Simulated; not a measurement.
# Zn2CaSb2I2Ba2H2, PBE: a self-consistent calculation at fixed positions

Program: an electronic-structure code (development build), plane waves with its own PAW datasets. The cell is a stack of two films. It was generated, and needn't be a real material.

## Input

Lengths are in Å, energies in eV and positions fractional. Keys for the starting density, mixing and convergence are left out.

```yaml
crystal:
  lattice:
    - [4.638418, 0.020738, -0.017356]
    - [0.03446, 7.669167, 0.003018]
    - [-0.035771, 0.003743, 9.630868]
  atoms:
    - { symbol: Zn, position: [0.367214, 0.711054, 0.330758] }
    - { symbol: Zn, position: [0.332172, 0.458614, 0.058319] }
    - { symbol: Ca, position: [0.789812, 0.121769, 0.201617] }
    - { symbol: Sb, position: [0.329847, 0.351867, 0.337045] }
    - { symbol: Sb, position: [0.358463, 0.817109, 0.080292] }
    - { symbol: I, position: [0.142646, 0.740882, 0.548338] }
    - { symbol: I, position: [0.647442, 0.432471, 0.832458] }
    - { symbol: Ba, position: [0.14918, 0.234738, 0.545732] }
    - { symbol: Ba, position: [0.640752, 0.894269, 0.796935] }
    - { symbol: H, position: [0.157534, 0.08383, 0.816479] }
    - { symbol: H, position: [0.623684, 0.067338, 0.539402] }
kpoints:
  mp_grid: { grid: [4, 3, 2], shift: [0.0, 0.0, 0.5] }
magnetization:
  spin_polarized: false
scf:
  occupations: { method: fermi_dirac }
  lower_state_search: "off"
hamiltonian:
  pseudopotentials: { kind: paw }
  xc: pbe
basis:
  ecutwfc: 420
```

## Result

- Free energy: -48381.5317 eV per cell, -4398.3211 eV per atom (its zero depends on the PAW datasets)
- Energy extrapolated to zero smearing: -48381.5183 eV per cell
- Valence electrons: 120
- k-points at the start of the run: 12
- Spin: not polarised

Electrons near each atom are the smooth valence density's integral over a sphere (radii in Å: Zn 1.40, Ca 1.40, Sb 1.40, I 1.40, Ba 1.40, H 0.66). The spheres may overlap, only waves up to 11 Å⁻¹ are summed, and the values aren't ionic charges.

| Atom | Electrons |
|---|---|
| Zn 1 | 11.33 |
| Zn 2 | 11.05 |
| Ca 3 | 8.32 |
| Sb 4 | 13.54 |
| Sb 5 | 13.21 |
| I 6 | 15.22 |
| I 7 | 15.12 |
| Ba 8 | 7.66 |
| Ba 9 | 7.37 |
| H 10 | 0.59 |
| H 11 | 0.61 |

Long-wave Fourier components of the smooth valence density, as its integral over the cell times exp(-iG·r), in electrons:

| h k l | d, Å | Re | Im |
|---|---|---|---|
| 0 0 1 | 9.631 | -0.82 | -11.1 |
| 0 1 0 | 7.669 | -15.7 | 8.44 |
| 0 1 1 | 6.002 | -4.56 | -2.68 |
| 0 1 -1 | 5.997 | -2.18 | -1.29 |
| 0 0 2 | 4.815 | 1.32 | 2.27 |
| 1 0 0 | 4.638 | -23.2 | -28.8 |
| 1 0 -1 | 4.191 | 4.83 | 6.60 |
| 1 0 1 | 4.167 | -42.3 | 21.5 |
| 0 1 2 | 4.080 | 9.55 | -3.16 |
| 0 1 -2 | 4.077 | -13.3 | 28.1 |
| 1 1 0 | 3.985 | 27.7 | 8.32 |
| 1 -1 0 | 3.953 | -4.66 | 13.2 |
| 0 2 0 | 3.834 | -16.7 | 21.9 |
| 1 1 -1 | 3.690 | -4.13 | -4.40 |

This state isn't known to be the ground state.
